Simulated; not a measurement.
# Tl4Sn2Sr2, a composed functional: a self-consistent calculation at fixed positions

Program: an electronic-structure code (development build), plane waves with its own PAW datasets. The cell is a known structure type with other elements put in, then strained and with its atoms displaced. It was generated, and needn't be a real material.

## Input

Lengths are in Å, energies in eV and positions fractional. Keys for the starting density, mixing and convergence are left out.

```yaml
crystal:
  lattice:
    - [4.734565, 0.059827, -0.084161]
    - [2.294043, -5.723531, 0.078624]
    - [0.152523, 0.178688, -8.620985]
  atoms:
    - { symbol: Tl, position: [0.130809, 0.693957, 0.432673] }
    - { symbol: Tl, position: [0.870541, 0.270687, 0.940674] }
    - { symbol: Tl, position: [0.854514, 0.29148, 0.561712] }
    - { symbol: Tl, position: [0.153102, 0.716176, 0.052716] }
    - { symbol: Sn, position: [0.2476, 0.435336, 0.751494] }
    - { symbol: Sn, position: [0.706324, 0.572002, 0.244041] }
    - { symbol: Sr, position: [0.420369, 0.131738, 0.254375] }
    - { symbol: Sr, position: [0.563789, 0.870426, 0.740383] }
kpoints:
  mp_grid: { grid: [4, 3, 2], shift: [0.0, 0.5, 0.5] }
magnetization:
  spin_polarized: false
scf:
  occupations: { method: fermi_dirac }
  lower_state_search: "off"
hamiltonian:
  pseudopotentials: { kind: paw }
  xc: { exchange: pbe, correlation: pbe }
basis:
  ecutwfc: 420
```

## Result

- Free energy: -64914.9715 eV per cell, -8114.3714 eV per atom (its zero depends on the PAW datasets)
- Energy extrapolated to zero smearing: -64914.9172 eV per cell
- Valence electrons: 100
- k-points at the start of the run: 12
- Spin: not polarised

Electrons near each atom are the smooth valence density's integral over a sphere (radii in Å: Tl 1.40, Sn 1.40, Sr 1.40). The spheres may overlap, only waves up to 11 Å⁻¹ are summed, and the values aren't ionic charges.

| Atom | Electrons |
|---|---|
| Tl 1 | 11.37 |
| Tl 2 | 11.36 |
| Tl 3 | 11.36 |
| Tl 4 | 11.35 |
| Sn 5 | 12.35 |
| Sn 6 | 12.34 |
| Sr 7 | 8.03 |
| Sr 8 | 8.03 |

Long-wave Fourier components of the smooth valence density, as its integral over the cell times exp(-iG·r), in electrons:

| h k l | d, Å | Re | Im |
|---|---|---|---|
| 0 0 1 | 8.611 | 0.30 | 0.07 |
| 0 1 0 | 5.748 | -21.2 | -0.02 |
| 0 1 -1 | 4.874 | -11.9 | -0.13 |
| 0 1 1 | 4.693 | 14.6 | 0.85 |
| 1 0 0 | 4.413 | 9.70 | -1.30 |
| 1 1 0 | 4.338 | 4.11 | -0.74 |
| 0 0 2 | 4.306 | -6.70 | 0.03 |
| 1 0 1 | 4.006 | 4.74 | 1.51 |
| 1 1 1 | 3.900 | -1.56 | -2.77 |
| 1 0 -1 | 3.853 | -4.12 | -3.92 |
| 1 1 -1 | 3.849 | 6.76 | 0.51 |
| 0 1 -2 | 3.516 | 3.80 | -0.44 |
| 0 1 2 | 3.380 | 4.28 | -0.56 |
| 1 0 2 | 3.159 | 26.4 | 2.47 |

This state isn't known to be the ground state.
